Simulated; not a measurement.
# Sc4EuClBi2, a composed functional: a self-consistent calculation at fixed positions

Program: an electronic-structure code (development build), plane waves with its own PAW datasets. The cell is disordered. It was generated, and needn't be a real material.

## Input

Lengths are in Å, energies in eV and positions fractional. Keys for the starting density, mixing and convergence are left out.

```yaml
crystal:
  lattice:
    - [5.039168, -1.157068, -0.639442]
    - [0.22736, 5.647497, -0.049679]
    - [0.054405, -0.015759, 6.507657]
  atoms:
    - { symbol: Sc, position: [0.910707, 0.747865, 0.839832] }
    - { symbol: Sc, position: [0.229416, 0.245165, 0.869777] }
    - { symbol: Sc, position: [0.880021, 0.797459, 0.293333] }
    - { symbol: Sc, position: [0.828244, 0.340562, 0.527832] }
    - { symbol: Eu, position: [0.394343, 0.720402, 0.545324] }
    - { symbol: Cl, position: [0.639696, 0.142777, 0.167348] }
    - { symbol: Bi, position: [0.425887, 0.731617, 0.010516] }
    - { symbol: Bi, position: [0.275739, 0.219135, 0.35379] }
kpoints:
  mp_grid: { grid: [4, 3, 3], shift: [0.5, 0.0, 0.5] }
magnetization:
  spin_polarized: false
scf:
  occupations: { method: fermi_dirac, width: 0.0185 }
  lower_state_search: standard
hamiltonian:
  pseudopotentials: { kind: paw }
  xc: { exchange: r2scan, correlation: pbe }
basis:
  ecutwfc: 500
```

## Result

- Free energy: -43234.8120 eV per cell, -5404.3515 eV per atom (its zero depends on the PAW datasets)
- Valence electrons: 98
- Spin: not polarised

Electrons near each atom are the smooth valence density's integral over a sphere (radii in Å: Sc 1.40, Eu 1.40, Cl 1.28, Bi 1.40). The spheres may overlap, only waves up to 11 Å⁻¹ are summed, and the values aren't ionic charges.

| Atom | Electrons |
|---|---|
| Sc 1 | 9.61 |
| Sc 2 | 9.44 |
| Sc 3 | 9.66 |
| Sc 4 | 9.60 |
| Eu 5 | 14.89 |
| Cl 6 | 6.51 |
| Bi 7 | 13.24 |
| Bi 8 | 13.20 |

Long-wave Fourier components of the smooth valence density, as its integral over the cell times exp(-iG·r), in electrons:

| h k l | d, Å | Re | Im |
|---|---|---|---|
| 0 0 1 | 6.462 | -6.54 | -4.54 |
| 0 1 0 | 5.555 | -0.31 | 10.5 |
| 1 0 0 | 5.087 | -7.28 | -11.3 |
| 0 1 -1 | 4.282 | 11.9 | 14.7 |
| 1 0 -1 | 4.248 | -4.66 | -4.38 |
| 1 -1 0 | 4.152 | 6.85 | 6.48 |
| 0 1 1 | 4.147 | -1.64 | -1.13 |
| 1 0 1 | 3.786 | 1.13 | 2.49 |
| 1 -1 -1 | 3.614 | 9.90 | 3.73 |
| 1 1 0 | 3.448 | -5.40 | -5.97 |
| 1 -1 1 | 3.384 | 2.80 | -3.26 |
| 0 0 2 | 3.231 | 10.1 | 12.1 |
| 1 1 -1 | 3.177 | -12.8 | 4.18 |
| 1 1 1 | 2.923 | 0.96 | 10.1 |

This state isn't known to be the ground state.
